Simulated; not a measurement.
# Hg2Cs2Se6ZnFe, PBE: a self-consistent calculation at fixed positions

Program: an electronic-structure code (development build), plane waves with its own PAW datasets. The cell is a crystal's, with a point defect. It was generated, and needn't be a real material.

## Input

Lengths are in Å, energies in eV and positions fractional. Keys for the starting density, mixing and convergence are left out.

```yaml
crystal:
  lattice:
    - [4.110173, 0.005137, 0.008457]
    - [2.045183, -7.848525, 0.021998]
    - [-0.022292, 0.024295, -10.815151]
  atoms:
    - { symbol: Hg, position: [0.034201, 0.974711, 0.015489] }
    - { symbol: Hg, position: [0.936498, 0.019136, 0.489466] }
    - { symbol: Cs, position: [0.727065, 0.520828, 0.754887] }
    - { symbol: Cs, position: [0.263147, 0.483255, 0.245744] }
    - { symbol: Se, position: [0.363023, 0.236258, 0.941399] }
    - { symbol: Se, position: [0.584877, 0.757174, 0.445328] }
    - { symbol: Se, position: [0.658975, 0.785189, 0.05808] }
    - { symbol: Se, position: [0.406164, 0.225834, 0.567385] }
    - { symbol: Se, position: [0.009515, 0.900066, 0.759298] }
    - { symbol: Se, position: [0.937004, 0.111613, 0.248086] }
    - { symbol: Zn, position: [0.474388, 0.068899, 0.747921] }
    - { symbol: Fe, position: [0.54808, 0.907497, 0.244569] }
kpoints:
  mp_grid: { grid: [5, 3, 2], shift: [0.5, 0.0, 0.0] }
magnetization:
  spin_polarized: false
scf:
  occupations: { method: fermi_dirac }
  lower_state_search: "off"
hamiltonian:
  pseudopotentials: { kind: paw }
  xc: pbe
basis:
  ecutwfc: 420
```

## Result

- Free energy: -79585.6991 eV per cell, -6632.1416 eV per atom (its zero depends on the PAW datasets)
- Energy extrapolated to zero smearing: -79585.5138 eV per cell
- Valence electrons: 182
- k-points at the start of the run: 16
- Spin: not polarised

Electrons near each atom are the smooth valence density's integral over a sphere (radii in Å: Hg 1.40, Cs 1.40, Se 1.40, Zn 1.40, Fe 1.40). The spheres may overlap, only waves up to 11 Å⁻¹ are summed, and the values aren't ionic charges.

| Atom | Electrons |
|---|---|
| Hg 1 | 18.62 |
| Hg 2 | 18.54 |
| Cs 3 | 6.70 |
| Cs 4 | 6.69 |
| Se 5 | 14.92 |
| Se 6 | 14.88 |
| Se 7 | 15.17 |
| Se 8 | 15.09 |
| Se 9 | 15.08 |
| Se 10 | 14.95 |
| Zn 11 | 11.53 |
| Fe 12 | 15.53 |

Long-wave Fourier components of the smooth valence density, as its integral over the cell times exp(-iG·r), in electrons:

| h k l | d, Å | Re | Im |
|---|---|---|---|
| 0 0 1 | 10.815 | 2.07 | -5.77 |
| 0 1 0 | 7.851 | 75.9 | 3.35 |
| 0 1 -1 | 6.367 | -12.3 | 9.25 |
| 0 1 1 | 6.340 | 16.5 | 0.16 |
| 0 0 2 | 5.407 | 9.76 | -2.42 |
| 0 1 -2 | 4.463 | 5.87 | 2.50 |
| 0 1 2 | 4.444 | 4.20 | -4.07 |
| 1 0 0 | 3.979 | -6.60 | 9.40 |
| 1 1 0 | 3.974 | -7.25 | 7.22 |
| 0 2 0 | 3.925 | 6.25 | 5.66 |
| 1 0 -1 | 3.737 | -7.38 | -7.40 |
| 1 1 -1 | 3.736 | 13.6 | 0.49 |
| 1 0 1 | 3.731 | 21.2 | -7.05 |
| 1 1 1 | 3.724 | -24.2 | -1.37 |

This state isn't known to be the ground state.
